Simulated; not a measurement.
# Fe2C2O6, a composed functional: a self-consistent calculation at fixed positions

Program: an electronic-structure code (development build), plane waves with its own PAW datasets. The cell matches entry 9016410 of the Crystallography Open Database, at 1.012 times its volume per atom.

## Input

Lengths are in Å, energies in eV and positions fractional. Keys for the starting density, mixing and convergence are left out.

```yaml
crystal:
  lattice:
    - [2.25907411, 1.30427895, 4.43448215]
    - [-2.25907411, 1.30427895, 4.43448215]
    - [0.0, -2.60855789, 4.43448215]
  atoms:
    - { symbol: Fe, position: [0.0, 0.0, 0.0] }
    - { symbol: Fe, position: [0.5, 0.5, 0.5] }
    - { symbol: C, position: [0.25, 0.25, 0.25] }
    - { symbol: C, position: [0.75, 0.75, 0.75] }
    - { symbol: O, position: [0.53, 0.97, 0.25] }
    - { symbol: O, position: [0.25, 0.53, 0.97] }
    - { symbol: O, position: [0.97, 0.25, 0.53] }
    - { symbol: O, position: [0.47, 0.03, 0.75] }
    - { symbol: O, position: [0.75, 0.47, 0.03] }
    - { symbol: O, position: [0.03, 0.75, 0.47] }
kpoints:
  mp_grid: { grid: [5, 5, 5], shift: [0.0, 0.0, 0.0] }
magnetization:
  spin_polarized: false
scf:
  occupations: { method: gaussian, width: 0.026 }
  lower_state_search: "off"
hamiltonian:
  pseudopotentials: { kind: paw }
  xc: { exchange: r2scan, correlation: pbesol }
basis:
  ecutwfc: 500
```

## Result

- Free energy: -12901.7564 eV per cell, -1290.1756 eV per atom (its zero depends on the PAW datasets)
- Energy extrapolated to zero smearing: -12901.7564 eV per cell
- Valence electrons: 76
- k-points at the start of the run: 19
- Spin: not polarised

Electrons near each atom are the smooth valence density's integral over a sphere (radii in Å: Fe 1.40, C 1.06, O 0.95). The spheres may overlap, only waves up to 11 Å⁻¹ are summed, and the values aren't ionic charges.

| Atom | Electrons |
|---|---|
| Fe 1 | 16.36 |
| Fe 2 | 16.36 |
| C 3 | 6.22 |
| C 4 | 6.22 |
| O 5 | 6.11 |
| O 6 | 6.11 |
| O 7 | 6.11 |
| O 8 | 6.11 |
| O 9 | 6.11 |
| O 10 | 6.11 |

Long-wave Fourier components of the smooth valence density, as its integral over the cell times exp(-iG·r), in electrons:

| h k l | d, Å | Re | Im |
|---|---|---|---|
| 1 1 0 | 3.373 | 13.8 | 0.00 |
| 0 1 1 | 3.373 | 13.8 | 0.00 |
| 1 0 1 | 3.373 | 13.8 | 0.00 |
| 1 1 2 | 2.534 | 28.7 | 0.00 |
| 1 2 1 | 2.534 | 28.7 | 0.00 |
| 2 1 1 | 2.534 | 28.7 | 0.00 |
| 0 1 -1 | 2.259 | 12.3 | 0.00 |
| 1 0 -1 | 2.259 | 12.3 | 0.00 |
| 1 -1 0 | 2.259 | 12.3 | 0.00 |
| 2 2 2 | 2.217 | -4.86 | 0.00 |
| 1 2 0 | 2.013 | -14.4 | 0.00 |
| 0 1 2 | 2.013 | -14.4 | 0.00 |
| 2 1 0 | 2.013 | 14.4 | 0.00 |
| 0 2 1 | 2.013 | 14.4 | 0.00 |

This state isn't known to be the ground state.
